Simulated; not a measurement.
# Ir2Ru2As2, a composed functional: a self-consistent calculation at fixed positions

Program: an electronic-structure code (development build), plane waves with its own PAW datasets. The cell is a known structure type with other elements put in, then strained and with its atoms displaced. It was generated, and needn't be a real material.

## Input

Lengths are in Å, energies in eV and positions fractional. Keys for the starting density, mixing and convergence are left out.

```yaml
crystal:
  lattice:
    - [3.70751, 0.005941, -0.013779]
    - [0.005941, 3.716518, -0.005226]
    - [-0.0239, -0.009065, 6.465908]
  atoms:
    - { symbol: Ir, position: [0.729967, 0.275212, 0.014725] }
    - { symbol: Ir, position: [0.268425, 0.75491, 0.980514] }
    - { symbol: Ru, position: [0.249559, 0.215544, 0.383389] }
    - { symbol: Ru, position: [0.745215, 0.708215, 0.654913] }
    - { symbol: As, position: [0.249625, 0.260537, 0.744065] }
    - { symbol: As, position: [0.745961, 0.726782, 0.259881] }
kpoints:
  mp_grid: { grid: [5, 5, 3], shift: [0.0, 0.0, 0.5] }
magnetization:
  spin_polarized: false
scf:
  occupations: { method: fermi_dirac }
  lower_state_search: "off"
hamiltonian:
  pseudopotentials: { kind: paw }
  xc: { exchange: b88, correlation: lda }
basis:
  ecutwfc: 420
```

## Result

- Free energy: -45821.6994 eV per cell, -7636.9499 eV per atom (its zero depends on the PAW datasets)
- Energy extrapolated to zero smearing: -45821.5883 eV per cell
- Valence electrons: 96
- k-points at the start of the run: 38
- Spin: not polarised

Electrons near each atom are the smooth valence density's integral over a sphere (radii in Å: Ir 1.40, Ru 1.40, As 1.40). The spheres may overlap, only waves up to 11 Å⁻¹ are summed, and the values aren't ionic charges.

| Atom | Electrons |
|---|---|
| Ir 1 | 16.51 |
| Ir 2 | 16.52 |
| Ru 3 | 15.13 |
| Ru 4 | 15.18 |
| As 5 | 14.91 |
| As 6 | 14.66 |

Long-wave Fourier components of the smooth valence density, as its integral over the cell times exp(-iG·r), in electrons:

| h k l | d, Å | Re | Im |
|---|---|---|---|
| 0 0 1 | 6.466 | 9.90 | 2.72 |
| 0 1 0 | 3.716 | -4.45 | -0.10 |
| 1 0 0 | 3.707 | -3.46 | -0.04 |
| 0 0 2 | 3.233 | -2.66 | 1.81 |
| 1 0 -1 | 3.227 | -10.2 | 1.67 |
| 0 1 -1 | 3.226 | -4.93 | 4.45 |
| 0 1 1 | 3.218 | 2.17 | -0.94 |
| 1 0 1 | 3.206 | 5.43 | 1.63 |
| 1 1 0 | 2.629 | -17.3 | -6.87 |
| 1 -1 0 | 2.621 | 17.8 | -5.95 |
| 1 0 -2 | 2.446 | -18.3 | -3.77 |
| 0 1 -2 | 2.443 | -7.73 | -7.27 |
| 1 1 -1 | 2.442 | 27.4 | 2.18 |
| 0 1 2 | 2.436 | 11.2 | 0.25 |

This state isn't known to be the ground state.
